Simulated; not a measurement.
# La2Si4Al2, a composed functional: a self-consistent calculation at fixed positions

Program: an electronic-structure code (development build), plane waves with its own PAW datasets. The cell matches entry 7222181 of the Crystallography Open Database, at 0.984 times its volume per atom.

## Input

Lengths are in Å, energies in eV and positions fractional. Keys for the starting density, mixing and convergence are left out.

```yaml
crystal:
  lattice:
    - [2.086985, 3.614761, 0.0]
    - [-2.086985, 3.614761, 0.0]
    - [0.0, 0.0, 11.37695]
  atoms:
    - { symbol: La, position: [0.0, 0.0, 0.1867] }
    - { symbol: La, position: [0.0, 0.0, 0.8133] }
    - { symbol: Si, position: [0.3333, 0.3334, 0.9935] }
    - { symbol: Si, position: [0.6667, 0.6666, 0.0065] }
    - { symbol: Si, position: [0.3333, 0.3334, 0.3593] }
    - { symbol: Si, position: [0.6667, 0.6666, 0.6407] }
    - { symbol: Al, position: [0.3333, 0.3334, 0.583] }
    - { symbol: Al, position: [0.6667, 0.6666, 0.417] }
kpoints:
  mp_grid: { grid: [5, 5, 2], shift: [0.0, 0.0, 0.0] }
magnetization:
  spin_polarized: false
scf:
  occupations: { method: gaussian, width: 0.0602 }
  lower_state_search: "off"
hamiltonian:
  pseudopotentials: { kind: paw }
  xc: { exchange: r2scan, correlation: pbe }
basis:
  ecutwfc: 500
```

## Result

- Free energy: -16170.1774 eV per cell, -2021.2722 eV per atom (its zero depends on the PAW datasets)
- Energy extrapolated to zero smearing: -16170.1714 eV per cell
- Valence electrons: 44
- k-points at the start of the run: 18
- Spin: not polarised

Electrons near each atom are the smooth valence density's integral over a sphere (radii in Å: La 1.40, Si 1.40, Al 1.40). The spheres may overlap, only waves up to 11 Å⁻¹ are summed, and the values aren't ionic charges.

| Atom | Electrons |
|---|---|
| La 1 | 8.23 |
| La 2 | 8.23 |
| Si 3 | 3.52 |
| Si 4 | 3.52 |
| Si 5 | 3.57 |
| Si 6 | 3.57 |
| Al 7 | 2.17 |
| Al 8 | 2.17 |

Long-wave Fourier components of the smooth valence density, as its integral over the cell times exp(-iG·r), in electrons:

| h k l | d, Å | Re | Im |
|---|---|---|---|
| 0 0 1 | 11.377 | 5.87 | 0.00 |
| 0 0 2 | 5.689 | -4.72 | 0.00 |
| 0 0 3 | 3.792 | -3.52 | 0.00 |
| 0 1 0 | 3.615 | 6.09 | 0.00 |
| 1 1 0 | 3.615 | 6.09 | 0.00 |
| 1 0 0 | 3.615 | 6.09 | 0.00 |
| 0 1 1 | 3.445 | 2.66 | 0.00 |
| 0 1 -1 | 3.445 | 5.33 | 0.00 |
| 1 1 1 | 3.445 | 5.33 | 0.00 |
| 1 1 -1 | 3.445 | 2.66 | 0.00 |
| 1 0 1 | 3.445 | 2.66 | 0.00 |
| 1 0 -1 | 3.445 | 5.33 | 0.00 |
| 0 1 2 | 3.051 | -5.40 | 0.00 |
| 0 1 -2 | 3.051 | -8.28 | 0.00 |

This state isn't known to be the ground state.
